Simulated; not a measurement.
# CmO2, PBE +U with spin-orbit coupling: a self-consistent calculation at fixed positions

Program: an electronic-structure code (development build), plane waves with its own PAW datasets. The cell is a known structure type with other elements put in, at an estimated volume, with no exact symmetry. It was generated, and needn't be a real material.

## Input

Lengths are in Å, energies in eV and positions fractional. Keys for the starting density, mixing and convergence are left out.

```yaml
crystal:
  lattice:
    - [0.0, 2.73486563, 2.73486563]
    - [2.73486563, 0.0, 2.73486563]
    - [2.73486563, 2.73486563, 0.0]
  atoms:
    - { symbol: Cm, position: [0.002937019, 0.017203681, 0.005256439] }
    - { symbol: O, position: [0.241673749, 0.247978328, 0.240655737] }
    - { symbol: O, position: [0.727106654, 0.772783916, 0.746705506] }
kpoints:
  mp_grid: { grid: [6, 6, 6], shift: [0.0, 0.0, 0.0] }
magnetization:
  noncollinear: true
  spin_orbit: true
scf:
  occupations: { method: fermi_dirac }
hamiltonian:
  pseudopotentials: { kind: paw_fr }
  xc: pbe
  hubbard:
    projectors: all-electron-ortho-atomic
    sites: [{ species: Cm, l: f, u_eff: 2.79 }]
basis:
  ecutwfc: 420
```

## Result

- Free energy: -17442.3617 eV per cell, -5814.1206 eV per atom (its zero depends on the PAW datasets)
- Energy extrapolated to zero smearing: -17442.3615 eV per cell
- Valence electrons: 30
- k-points at the start of the run: 112
- Spin: spinor wavefunctions, with every site's spin moment under 0.01 μB

Electrons near each atom are the smooth valence density's integral over a sphere (radii in Å: Cm 1.40, O 0.95). The spheres may overlap, only waves up to 11 Å⁻¹ are summed, and the values aren't ionic charges.

| Atom | Electrons |
|---|---|
| Cm 1 | 15.30 |
| O 2 | 5.68 |
| O 3 | 5.68 |

Eigenvalues of the Hubbard occupation matrices (spin and orbital together):

- Cm 1 5f: 0.06 0.06 0.07 0.07 0.08 0.08 0.18 0.18 1.00 1.00 1.00 1.00 1.00 1.00

Long-wave Fourier components of the smooth valence density, as the integral over the cell of the density times exp(-iG·r), in electrons:

| h k l | d, Å | Re | Im |
|---|---|---|---|
| 0 0 1 | 3.158 | 10.1 | -0.32 |
| 0 1 0 | 3.158 | 10.6 | -1.12 |
| 1 0 0 | 3.158 | 9.54 | -0.22 |
| 1 1 1 | 3.158 | 9.36 | -1.60 |
| 0 1 1 | 2.735 | -0.02 | -0.99 |
| 1 0 1 | 2.735 | 0.10 | -1.62 |
| 1 1 0 | 2.735 | -0.03 | -1.37 |
| 0 1 -1 | 1.934 | 10.7 | -0.98 |
| 1 0 -1 | 1.934 | 10.8 | 0.41 |
| 1 1 2 | 1.934 | 10.6 | -0.31 |
| 1 2 1 | 1.934 | 10.6 | -1.28 |
| 1 -1 0 | 1.934 | 10.6 | 1.38 |
| 2 1 1 | 1.934 | 10.6 | 0.10 |
| 0 1 2 | 1.649 | 2.93 | -0.61 |

A later search on this cell and these settings reached a lower state, so the state above isn't the ground state. An open f shell has many self-consistent states, and a run often ends in a higher one.
